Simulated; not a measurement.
# Tl4S4, a composed functional: a self-consistent calculation at fixed positions

Program: an electronic-structure code (development build), plane waves with its own PAW datasets. The cell is strained, with displaced atoms. It was generated, and needn't be a real material.

## Input

Lengths are in Å, energies in eV and positions fractional. Keys for the starting density, mixing and convergence are left out.

```yaml
crystal:
  lattice:
    - [-3.816122, 3.751506, 3.32876]
    - [3.781384, -3.748891, 3.285991]
    - [3.84005, 3.772819, -3.325766]
  atoms:
    - { symbol: Tl, position: [0.765769, 0.264958, 0.50465] }
    - { symbol: Tl, position: [0.257883, 0.738625, 0.507718] }
    - { symbol: Tl, position: [0.239915, 0.243825, 0.007498] }
    - { symbol: Tl, position: [0.748314, 0.750949, 0.995798] }
    - { symbol: S, position: [0.687469, 0.204801, 0.865137] }
    - { symbol: S, position: [0.214796, 0.350492, 0.516252] }
    - { symbol: S, position: [0.33116, 0.818962, 0.145899] }
    - { symbol: S, position: [0.805735, 0.669096, 0.478108] }
kpoints:
  mp_grid: { grid: [2, 2, 2], shift: [0, 0, 0] }
magnetization:
  spin_polarized: false
scf:
  occupations: { method: fermi_dirac, width: 0.1356 }
hamiltonian:
  pseudopotentials: { kind: paw }
  xc:
    exchange: pbe
    correlation: pbe
    exx: { coeff: 0.452, omega: 0.204 }
total_charge: 2
basis:
  ecutwfc: 420
```

## Result

The hybrid ran on the mesh above. Its free energy and density were then corrected to a 4×4×4 mesh, by adding the change that a PBE run showed between the two meshes.

- Free energy: -49429.7935 eV per cell, -6178.7242 eV per atom (its zero depends on the PAW datasets)
- Valence electrons: 74
- k-points at the start of the run: 8
- Spin: not polarised

Electrons near each atom are the smooth valence density's integral over a sphere (radii in Å: Tl 1.40, S 1.32). The spheres may overlap, only waves up to 11 Å⁻¹ are summed, and the values aren't ionic charges.

| Atom | Electrons |
|---|---|
| Tl 1 | 11.22 |
| Tl 2 | 11.27 |
| Tl 3 | 10.97 |
| Tl 4 | 10.97 |
| S 5 | 5.08 |
| S 6 | 5.20 |
| S 7 | 5.08 |
| S 8 | 5.11 |

Long-wave Fourier components of the smooth valence density, as its integral over the cell times exp(-iG·r), in electrons:

| h k l | d, Å | Re | Im |
|---|---|---|---|
| 0 0 1 | 5.371 | -3.33 | 0.21 |
| 1 -1 0 | 5.338 | -3.09 | 1.54 |
| 1 0 -1 | 5.021 | 0.79 | 0.28 |
| 1 0 0 | 4.970 | -0.37 | 0.04 |
| 0 1 0 | 4.970 | -2.89 | 0.09 |
| 0 1 -1 | 4.966 | 2.42 | -0.05 |
| 1 -1 -1 | 3.811 | 24.9 | -0.07 |
| 1 -1 1 | 3.762 | 24.3 | -1.52 |
| 1 1 -1 | 3.307 | -18.2 | -1.72 |
| 1 0 -2 | 3.041 | 9.78 | -0.14 |
| 2 -1 -1 | 3.029 | -6.16 | 0.55 |
| 0 1 1 | 3.019 | 9.07 | -0.73 |
| 0 1 -2 | 3.016 | -6.91 | 0.15 |
| 1 0 1 | 3.006 | -6.23 | 0.53 |

This state isn't known to be the ground state.
